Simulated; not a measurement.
# P2SrCd2, PBE: a self-consistent calculation at fixed positions

Program: an electronic-structure code (development build), plane waves with its own PAW datasets. The cell is a known structure type with other elements put in, then strained and with its atoms displaced. It was generated, and needn't be a real material.

## Input

Lengths are in Å, energies in eV and positions fractional. Keys for the starting density, mixing and convergence are left out.

```yaml
crystal:
  lattice:
    - [0.014255, 3.941372, 0.066905]
    - [4.053254, 0.014255, -0.033345]
    - [2.084775, 1.875446, -6.139061]
  atoms:
    - { symbol: P, position: [0.305382, 0.337151, 0.331777] }
    - { symbol: P, position: [0.638418, 0.589281, 0.709238] }
    - { symbol: Sr, position: [0.964414, 0.963276, 0.013159] }
    - { symbol: Cd, position: [0.748712, 0.209471, 0.46291] }
    - { symbol: Cd, position: [0.224386, 0.776627, 0.48567] }
kpoints:
  mp_grid: { grid: [5, 5, 3], shift: [0.0, 0.5, 0.5] }
magnetization:
  spin_polarized: false
scf:
  occupations: { method: fermi_dirac }
  lower_state_search: "off"
hamiltonian:
  pseudopotentials: { kind: paw }
  xc: pbe
basis:
  ecutwfc: 420
```

## Result

- Free energy: -21561.1384 eV per cell, -4312.2277 eV per atom (its zero depends on the PAW datasets)
- Energy extrapolated to zero smearing: -21561.1305 eV per cell
- Valence electrons: 60
- k-points at the start of the run: 38
- Spin: not polarised

Electrons near each atom are the smooth valence density's integral over a sphere (radii in Å: P 1.39, Sr 1.40, Cd 1.40). The spheres may overlap, only waves up to 11 Å⁻¹ are summed, and the values aren't ionic charges.

| Atom | Electrons |
|---|---|
| P 1 | 5.77 |
| P 2 | 4.83 |
| Sr 3 | 8.00 |
| Cd 4 | 19.66 |
| Cd 5 | 19.58 |

Long-wave Fourier components of the smooth valence density, as its integral over the cell times exp(-iG·r), in electrons:

| h k l | d, Å | Re | Im |
|---|---|---|---|
| 0 0 1 | 6.153 | -30.4 | -5.96 |
| 0 1 1 | 3.869 | -4.90 | -1.12 |
| 0 1 0 | 3.830 | 8.23 | 0.71 |
| 1 0 0 | 3.789 | 5.20 | 0.99 |
| 1 0 1 | 3.716 | 2.10 | 0.61 |
| 0 0 2 | 3.076 | 27.5 | 8.55 |
| 0 1 2 | 2.907 | 16.4 | 3.51 |
| 1 0 -1 | 2.890 | 3.58 | 2.65 |
| 0 1 -1 | 2.859 | 3.39 | 2.84 |
| 1 1 1 | 2.836 | -17.1 | -4.77 |
| 1 -1 0 | 2.814 | -17.2 | -1.20 |
| 1 0 2 | 2.795 | 5.61 | -0.67 |
| 1 -1 -1 | 2.595 | 24.7 | -2.48 |
| 1 1 0 | 2.588 | 26.4 | 4.48 |

This state isn't known to be the ground state.
